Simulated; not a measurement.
# Ru2O8Cr4, a composed functional: a self-consistent calculation at fixed positions

Program: an electronic-structure code (development build), plane waves with its own PAW datasets. The cell is a known structure type with other elements put in, at an estimated volume. It was generated, and needn't be a real material.

## Input

Lengths are in Å, energies in eV and positions fractional. Keys for the starting density, mixing and convergence are left out.

```yaml
crystal:
  lattice:
    - [0.0, 5.880736, 0.0]
    - [5.880736, 0.0, 0.0]
    - [2.940368, 2.940368, -4.339084]
  atoms:
    - { symbol: Ru, position: [0.0, 0.0, 0.0] }
    - { symbol: Ru, position: [0.75, 0.25, 0.5] }
    - { symbol: O, position: [0.631, 0.392, 0.216] }
    - { symbol: O, position: [0.142, 0.403, 0.716] }
    - { symbol: O, position: [0.153, 0.392, 0.216] }
    - { symbol: O, position: [0.142, 0.881, 0.716] }
    - { symbol: O, position: [0.119, 0.858, 0.284] }
    - { symbol: O, position: [0.608, 0.369, 0.784] }
    - { symbol: O, position: [0.597, 0.858, 0.284] }
    - { symbol: O, position: [0.608, 0.847, 0.784] }
    - { symbol: Cr, position: [0.875, 0.625, 0.75] }
    - { symbol: Cr, position: [0.375, 0.625, 0.25] }
    - { symbol: Cr, position: [0.375, 0.625, 0.75] }
    - { symbol: Cr, position: [0.375, 0.125, 0.25] }
kpoints:
  mp_grid: { grid: [4, 4, 4], shift: [0.0, 0.0, 0.5] }
magnetization:
  spin_polarized: false
scf:
  occupations: { method: fermi_dirac }
  lower_state_search: "off"
hamiltonian:
  pseudopotentials: { kind: paw }
  xc: { exchange: r2scan, correlation: pbe }
basis:
  ecutwfc: 500
```

## Result

- Free energy: -29853.0074 eV per cell, -2132.3577 eV per atom (its zero depends on the PAW datasets)
- Energy extrapolated to zero smearing: -29852.7184 eV per cell
- Valence electrons: 136
- k-points at the start of the run: 11
- Spin: not polarised

Electrons near each atom are the smooth valence density's integral over a sphere (radii in Å: Ru 1.40, O 0.95, Cr 1.40). The spheres may overlap, only waves up to 11 Å⁻¹ are summed, and the values aren't ionic charges.

| Atom | Electrons |
|---|---|
| Ru 1 | 15.43 |
| Ru 2 | 15.43 |
| O 3 | 5.78 |
| O 4 | 5.78 |
| O 5 | 5.78 |
| O 6 | 5.78 |
| O 7 | 5.78 |
| O 8 | 5.78 |
| O 9 | 5.78 |
| O 10 | 5.78 |
| Cr 11 | 13.86 |
| Cr 12 | 13.86 |
| Cr 13 | 13.86 |
| Cr 14 | 13.86 |

Long-wave Fourier components of the smooth valence density, as its integral over the cell times exp(-iG·r), in electrons:

| h k l | d, Å | Re | Im |
|---|---|---|---|
| 0 1 0 | 4.868 | -6.33 | 6.33 |
| 0 1 1 | 4.868 | -6.33 | -6.33 |
| 1 0 0 | 4.868 | -6.33 | -6.33 |
| 1 0 1 | 4.868 | -6.33 | 6.33 |
| 1 1 0 | 3.002 | 19.7 | 0.00 |
| 1 1 2 | 3.002 | 19.7 | 0.00 |
| 1 -1 1 | 3.002 | 19.7 | 0.00 |
| 1 -1 -1 | 3.002 | 19.7 | 0.00 |
| 0 2 1 | 2.940 | 18.9 | 0.00 |
| 2 0 1 | 2.940 | 18.9 | 0.00 |
| 0 1 2 | 2.596 | 17.5 | -17.5 |
| 0 1 -1 | 2.596 | 17.5 | 17.5 |
| 1 0 2 | 2.596 | 17.5 | 17.5 |
| 1 0 -1 | 2.596 | 17.5 | -17.5 |

This state isn't known to be the ground state.
